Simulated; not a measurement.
# O2NaMn, r2SCAN0: a self-consistent calculation at fixed positions

Program: an electronic-structure code (development build), plane waves with its own PAW datasets. The cell is strained, with displaced atoms. It was generated, and needn't be a real material.

## Input

Lengths are in Å, energies in eV and positions fractional. Keys for the starting density, mixing and convergence are left out.

```yaml
crystal:
  lattice:
    - [0.005284, 2.777457, -0.005385]
    - [2.736638, -1.383528, 0.002237]
    - [-0.550922, 1.397684, -5.199765]
  atoms:
    - { symbol: O, position: [0.284149, 0.77963, 0.185468] }
    - { symbol: O, position: [0.712927, 0.217433, 0.808873] }
    - { symbol: Na, position: [0.600718, 0.532575, 0.473982] }
    - { symbol: Mn, position: [0.992287, 0.987229, 0.974472], spin: 4.5 }
kpoints:
  mp_grid: { grid: [5, 4, 2], shift: [0, 0, 0] }
magnetization:
  spin_polarized: true
scf:
  occupations: { method: fermi_dirac }
hamiltonian:
  pseudopotentials: { kind: paw }
  xc: r2scan0
basis:
  ecutwfc: 500
```

## Result

The hybrid ran on the mesh above. Its free energy and density were then corrected to a 7×7×4 mesh, by adding the change that an r2SCAN run showed between the two meshes.

- Free energy: -6529.7223 eV per cell, -1632.4306 eV per atom (its zero depends on the PAW datasets)
- Valence electrons: 36
- k-points at the start of the run: 22
- Spin: collinear
- Total spin moment of the cell: about 4.0 μB

Electrons near each atom are the smooth valence density's integral over a sphere (radii in Å: O 0.95, Na 1.40, Mn 1.40). The spheres may overlap, only waves up to 11 Å⁻¹ are summed, and the values aren't ionic charges. The spin moments are the program's own, from other spheres that don't overlap.

| Atom | Electrons | Spin moment, μB |
|---|---|---|
| O 1 | 5.86 | 0.08 |
| O 2 | 5.94 | 0.11 |
| Na 3 | 8.64 | 0.00 |
| Mn 4 | 15.86 | 3.10 |

Long-wave Fourier components of the smooth valence density, as the integral over the cell of the density times exp(-iG·r), in electrons:

| h k l | d, Å | Re | Im |
|---|---|---|---|
| 0 0 1 | 5.197 | 9.11 | 0.79 |
| 0 1 0 | 2.724 | 4.98 | 2.09 |
| 0 0 2 | 2.599 | 8.84 | 4.75 |
| 0 1 -1 | 2.525 | 8.15 | -2.91 |
| 1 0 0 | 2.436 | 2.29 | 4.02 |
| 1 -1 1 | 2.432 | 0.23 | 2.68 |
| 1 0 1 | 2.387 | 6.40 | -1.10 |
| 1 -1 0 | 2.376 | 6.59 | -2.76 |
| 0 1 1 | 2.314 | 21.4 | 1.99 |
| 1 -1 2 | 2.062 | 17.6 | 1.81 |
| 1 0 -1 | 2.060 | 16.8 | -4.81 |
| 0 1 -2 | 1.988 | -2.32 | 1.03 |
| 1 0 2 | 1.975 | -1.28 | 4.12 |
| 1 -1 -1 | 1.964 | 0.46 | 1.59 |

This state isn't known to be the ground state. The atoms' spin moments are those before the correction to the finer mesh.
